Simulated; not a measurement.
# Mg2Fe2, r2SCAN0: a self-consistent calculation at fixed positions

Program: an electronic-structure code (development build), plane waves with its own PAW datasets. The cell is a known structure type with other elements put in, then strained and with its atoms displaced. It was generated, and needn't be a real material.

## Input

Lengths are in Å, energies in eV and positions fractional. Keys for the starting density, mixing and convergence are left out.

```yaml
crystal:
  lattice:
    - [3.966922, 0.000565, -0.002565]
    - [0.000565, 3.967384, -0.001956]
    - [-0.00246, -0.001876, 3.810896]
  atoms:
    - { symbol: Mg, position: [0.002721, 0.501771, 0.493018] }
    - { symbol: Mg, position: [0.487639, 0.011489, 0.509639] }
    - { symbol: Fe, position: [0.996465, 0.004605, 0.989394] }
    - { symbol: Fe, position: [0.493719, 0.499889, 0.99494] }
kpoints:
  mp_grid: { grid: [3, 3, 3], shift: [0, 0, 0] }
magnetization:
  spin_polarized: false
scf:
  occupations: { method: gaussian, width: 0.0988 }
hamiltonian:
  pseudopotentials: { kind: paw }
  xc: r2scan0
basis:
  ecutwfc: 500
```

## Result

The hybrid ran on the mesh above. Its free energy and density were then corrected to a 5×5×5 mesh, by adding the change that an r2SCAN run showed between the two meshes.

- Free energy: -12814.1174 eV per cell, -3203.5294 eV per atom (its zero depends on the PAW datasets)
- Valence electrons: 52
- k-points at the start of the run: 14
- Spin: not polarised

Electrons near each atom are the smooth valence density's integral over a sphere (radii in Å: Mg 1.40, Fe 1.40). The spheres may overlap, only waves up to 11 Å⁻¹ are summed, and the values aren't ionic charges.

| Atom | Electrons |
|---|---|
| Mg 1 | 9.24 |
| Mg 2 | 9.25 |
| Fe 3 | 15.45 |
| Fe 4 | 15.45 |

Long-wave Fourier components of the smooth valence density, as its integral over the cell times exp(-iG·r), in electrons:

| h k l | d, Å | Re | Im |
|---|---|---|---|
| 0 1 0 | 3.967 | -0.03 | -0.88 |
| 1 0 0 | 3.967 | 0.03 | -0.99 |
| 0 0 1 | 3.811 | 9.93 | 1.41 |
| 1 1 0 | 2.806 | 8.17 | 0.53 |
| 1 -1 0 | 2.805 | 8.23 | 0.00 |
| 1 0 -1 | 2.750 | -0.06 | 0.79 |
| 0 1 -1 | 2.750 | -0.05 | -1.00 |
| 0 1 1 | 2.747 | 0.06 | 1.18 |
| 1 0 1 | 2.746 | -0.01 | 0.12 |
| 1 1 -1 | 2.261 | 30.9 | -0.65 |
| 1 -1 -1 | 2.259 | 30.8 | 0.89 |
| 1 -1 1 | 2.259 | 30.8 | 2.54 |
| 1 1 1 | 2.258 | 30.9 | 0.99 |
| 0 2 0 | 1.984 | 28.2 | -1.42 |

This state isn't known to be the ground state.
